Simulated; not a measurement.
# Mn2Sm2Ge2, PBE: a self-consistent calculation at fixed positions

Program: an electronic-structure code (development build), plane waves with its own PAW datasets. The cell is a known structure type with other elements put in, then strained and with its atoms displaced. It was generated, and needn't be a real material.

## Input

Lengths are in Å, energies in eV and positions fractional. Keys for the starting density, mixing and convergence are left out.

```yaml
crystal:
  lattice:
    - [4.395861, 0.006228, 0.07054]
    - [0.006228, 4.435381, 0.028806]
    - [0.120559, 0.049231, 7.730854]
  atoms:
    - { symbol: Mn, position: [0.029872, 0.0692, 0.038522] }
    - { symbol: Mn, position: [0.542232, 0.557828, 0.997921] }
    - { symbol: Sm, position: [0.494797, 0.126696, 0.671898] }
    - { symbol: Sm, position: [0.057242, 0.443904, 0.354627] }
    - { symbol: Ge, position: [0.454607, 0.975899, 0.214666] }
    - { symbol: Ge, position: [0.992951, 0.509301, 0.757845] }
kpoints:
  mp_grid: { grid: [4, 4, 3], shift: [0.0, 0.5, 0.0] }
magnetization:
  spin_polarized: false
scf:
  occupations: { method: fermi_dirac }
  lower_state_search: "off"
hamiltonian:
  pseudopotentials: { kind: paw }
  xc: pbe
basis:
  ecutwfc: 420
```

## Result

- Free energy: -32865.9243 eV per cell, -5477.6540 eV per atom (its zero depends on the PAW datasets)
- Energy extrapolated to zero smearing: -32865.0014 eV per cell
- Valence electrons: 90
- k-points at the start of the run: 24
- Spin: not polarised

Electrons near each atom are the smooth valence density's integral over a sphere (radii in Å: Mn 1.40, Sm 1.40, Ge 1.40). The spheres may overlap, only waves up to 11 Å⁻¹ are summed, and the values aren't ionic charges.

| Atom | Electrons |
|---|---|
| Mn 1 | 14.12 |
| Mn 2 | 14.09 |
| Sm 3 | 13.67 |
| Sm 4 | 13.68 |
| Ge 5 | 12.99 |
| Ge 6 | 12.88 |

Long-wave Fourier components of the smooth valence density, as its integral over the cell times exp(-iG·r), in electrons:

| h k l | d, Å | Re | Im |
|---|---|---|---|
| 0 0 1 | 7.727 | 15.9 | -1.60 |
| 0 1 0 | 4.435 | -3.27 | -10.8 |
| 1 0 0 | 4.394 | -0.03 | -6.31 |
| 1 0 1 | 3.873 | -9.79 | 3.81 |
| 0 1 1 | 3.868 | 7.34 | -4.29 |
| 0 0 2 | 3.864 | -7.33 | -7.48 |
| 0 1 -1 | 3.825 | 0.28 | 15.4 |
| 1 0 -1 | 3.769 | 3.73 | 1.60 |
| 1 1 0 | 3.126 | -17.2 | -10.3 |
| 1 -1 0 | 3.118 | -11.6 | 0.58 |
| 1 0 2 | 2.948 | 0.99 | 18.5 |
| 0 1 2 | 2.932 | -5.41 | -19.9 |
| 1 1 1 | 2.930 | 11.4 | -17.1 |
| 1 -1 1 | 2.905 | 33.8 | 0.15 |

This state isn't known to be the ground state.
